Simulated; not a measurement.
# O8Te2Se2, PBE: a self-consistent calculation at fixed positions

Program: an electronic-structure code (development build), plane waves with its own PAW datasets. The cell is a slab in vacuum. It was generated, and needn't be a real material.

## Input

Lengths are in Å, energies in eV and positions fractional. Keys for the starting density, mixing and convergence are left out.

```yaml
crystal:
  lattice:
    - [8.368689, 0.0, 0.0]
    - [-1.988761, 7.199574, 0.0]
    - [0.0, 0.0, 10.440709]
  atoms:
    - { symbol: O, position: [0.509663, 0.970451, 0.226598] }
    - { symbol: Te, position: [0.060875, 0.20898, 0.041027] }
    - { symbol: O, position: [0.960234, 0.27074, 0.208571] }
    - { symbol: O, position: [0.899273, 0.991195, 0.127582] }
    - { symbol: O, position: [0.286553, 0.084592, 0.12906] }
    - { symbol: O, position: [0.668065, 0.418705, 0.082549] }
    - { symbol: Se, position: [0.055509, 0.502894, 0.273944] }
    - { symbol: Te, position: [0.844611, 0.718597, 0.050764] }
    - { symbol: O, position: [0.712945, 0.715937, 0.225408] }
    - { symbol: O, position: [0.267536, 0.546164, 0.257539] }
    - { symbol: O, position: [0.052464, 0.648994, 0.148875] }
    - { symbol: Se, position: [0.29932, 0.996464, 0.275786] }
kpoints:
  mp_grid: { grid: [3, 3, 1], shift: [0.0, 0.0, 0.0] }
magnetization:
  spin_polarized: false
scf:
  occupations: { method: fermi_dirac }
  lower_state_search: "off"
hamiltonian:
  pseudopotentials: { kind: paw }
  xc: pbe
basis:
  ecutwfc: 420
```

## Result

- Free energy: -29416.9269 eV per cell, -2451.4106 eV per atom (its zero depends on the PAW datasets)
- Energy extrapolated to zero smearing: -29416.7567 eV per cell
- Valence electrons: 112
- k-points at the start of the run: 5
- Spin: not polarised

Electrons near each atom are the smooth valence density's integral over a sphere (radii in Å: O 0.95, Te 1.40, Se 1.40). The spheres may overlap, only waves up to 11 Å⁻¹ are summed, and the values aren't ionic charges.

| Atom | Electrons |
|---|---|
| O 1 | 5.34 |
| Te 2 | 13.98 |
| O 3 | 5.62 |
| O 4 | 5.55 |
| O 5 | 5.62 |
| O 6 | 5.25 |
| Se 7 | 16.30 |
| Te 8 | 13.87 |
| O 9 | 5.31 |
| O 10 | 5.57 |
| O 11 | 5.71 |
| Se 12 | 15.52 |

Long-wave Fourier components of the smooth valence density, as the integral over the cell of the density times exp(-iG·r), in electrons:

| h k l | d, Å | Re | Im |
|---|---|---|---|
| 0 0 1 | 10.441 | 43.8 | -78.4 |
| 1 0 0 | 8.067 | 34.1 | -9.74 |
| 0 1 0 | 7.200 | 1.09 | 2.64 |
| 1 0 1 | 6.383 | 6.54 | -5.51 |
| 1 0 -1 | 6.383 | 36.4 | 29.4 |
| 1 -1 0 | 6.263 | -1.54 | -6.39 |
| 0 1 1 | 5.927 | 6.87 | -2.77 |
| 0 1 -1 | 5.927 | -2.24 | -1.64 |
| 1 -1 1 | 5.371 | 16.2 | 9.78 |
| 1 -1 -1 | 5.371 | 23.4 | -18.5 |
| 0 0 2 | 5.220 | -24.4 | -32.1 |
| 1 1 0 | 4.777 | -32.5 | -16.7 |
| 1 0 2 | 4.383 | 18.4 | 8.38 |
| 1 0 -2 | 4.383 | -5.24 | 34.9 |

This state isn't known to be the ground state.
